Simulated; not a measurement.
# Bi2O9SrTa2, PBEsol: a self-consistent calculation at fixed positions

Program: an electronic-structure code (development build), plane waves with its own PAW datasets. The cell is disordered. It was generated, and needn't be a real material.

## Input

Lengths are in Å, energies in eV and positions fractional. Keys for the starting density, mixing and convergence are left out.

```yaml
crystal:
  lattice:
    - [6.503618, -0.727911, 0.127824]
    - [-0.028691, 5.799193, -0.217086]
    - [-0.528655, -0.165612, 5.707888]
  atoms:
    - { symbol: Bi, position: [0.71633, 0.574375, 0.36405] }
    - { symbol: Bi, position: [0.582333, 0.602122, 0.837654] }
    - { symbol: O, position: [0.133978, 0.978389, 0.265056] }
    - { symbol: O, position: [0.929815, 0.374665, 0.703488] }
    - { symbol: O, position: [0.380913, 0.890562, 0.167003] }
    - { symbol: Sr, position: [0.769494, 0.110577, 0.039961] }
    - { symbol: O, position: [0.244314, 0.666419, 0.950756] }
    - { symbol: O, position: [0.270808, 0.713392, 0.65549] }
    - { symbol: O, position: [0.411182, 0.3006, 0.035603] }
    - { symbol: O, position: [0.935464, 0.706479, 0.069137] }
    - { symbol: O, position: [0.971493, 0.886652, 0.523901] }
    - { symbol: O, position: [0.065288, 0.885105, 0.844943] }
    - { symbol: Ta, position: [0.162799, 0.463142, 0.302233] }
    - { symbol: Ta, position: [0.393036, 0.125033, 0.611741] }
kpoints:
  mp_grid: { grid: [3, 3, 3], shift: [0.0, 0.0, 0.5] }
magnetization:
  spin_polarized: false
scf:
  occupations: { method: fermi_dirac }
  lower_state_search: "off"
hamiltonian:
  pseudopotentials: { kind: paw }
  xc: pbesol
basis:
  ecutwfc: 420
```

## Result

- Free energy: -52607.8108 eV per cell, -3757.7008 eV per atom (its zero depends on the PAW datasets)
- Energy extrapolated to zero smearing: -52607.6357 eV per cell
- Valence electrons: 120
- k-points at the start of the run: 14
- Spin: not polarised

Electrons near each atom are the smooth valence density's integral over a sphere (radii in Å: Bi 1.40, O 0.95, Sr 1.40, Ta 1.40). The spheres may overlap, only waves up to 11 Å⁻¹ are summed, and the values aren't ionic charges.

| Atom | Electrons |
|---|---|
| Bi 1 | 12.78 |
| Bi 2 | 12.83 |
| O 3 | 5.29 |
| O 4 | 5.31 |
| O 5 | 5.32 |
| Sr 6 | 8.08 |
| O 7 | 5.37 |
| O 8 | 5.44 |
| O 9 | 5.45 |
| O 10 | 5.42 |
| O 11 | 5.31 |
| O 12 | 5.27 |
| Ta 13 | 10.54 |
| Ta 14 | 10.59 |

Long-wave Fourier components of the smooth valence density, as the integral over the cell of the density times exp(-iG·r), in electrons:

| h k l | d, Å | Re | Im |
|---|---|---|---|
| 1 0 0 | 6.481 | -0.18 | -8.00 |
| 0 1 0 | 5.748 | -10.7 | 15.7 |
| 0 0 1 | 5.705 | 5.33 | -0.56 |
| 1 -1 0 | 4.587 | 4.99 | -16.4 |
| 1 0 -1 | 4.457 | -4.13 | 9.86 |
| 0 1 -1 | 4.209 | 2.27 | 2.31 |
| 1 0 1 | 4.127 | -4.24 | -5.45 |
| 1 1 0 | 4.062 | 5.81 | -3.54 |
| 0 1 1 | 3.906 | -0.63 | 5.02 |
| 1 -1 1 | 3.583 | -2.28 | 5.92 |
| 1 -1 -1 | 3.567 | -1.90 | 7.58 |
| 1 1 -1 | 3.479 | 8.29 | -1.19 |
| 2 0 0 | 3.241 | -3.28 | 1.60 |
| 1 1 1 | 3.161 | 12.3 | 18.1 |

This state isn't known to be the ground state.
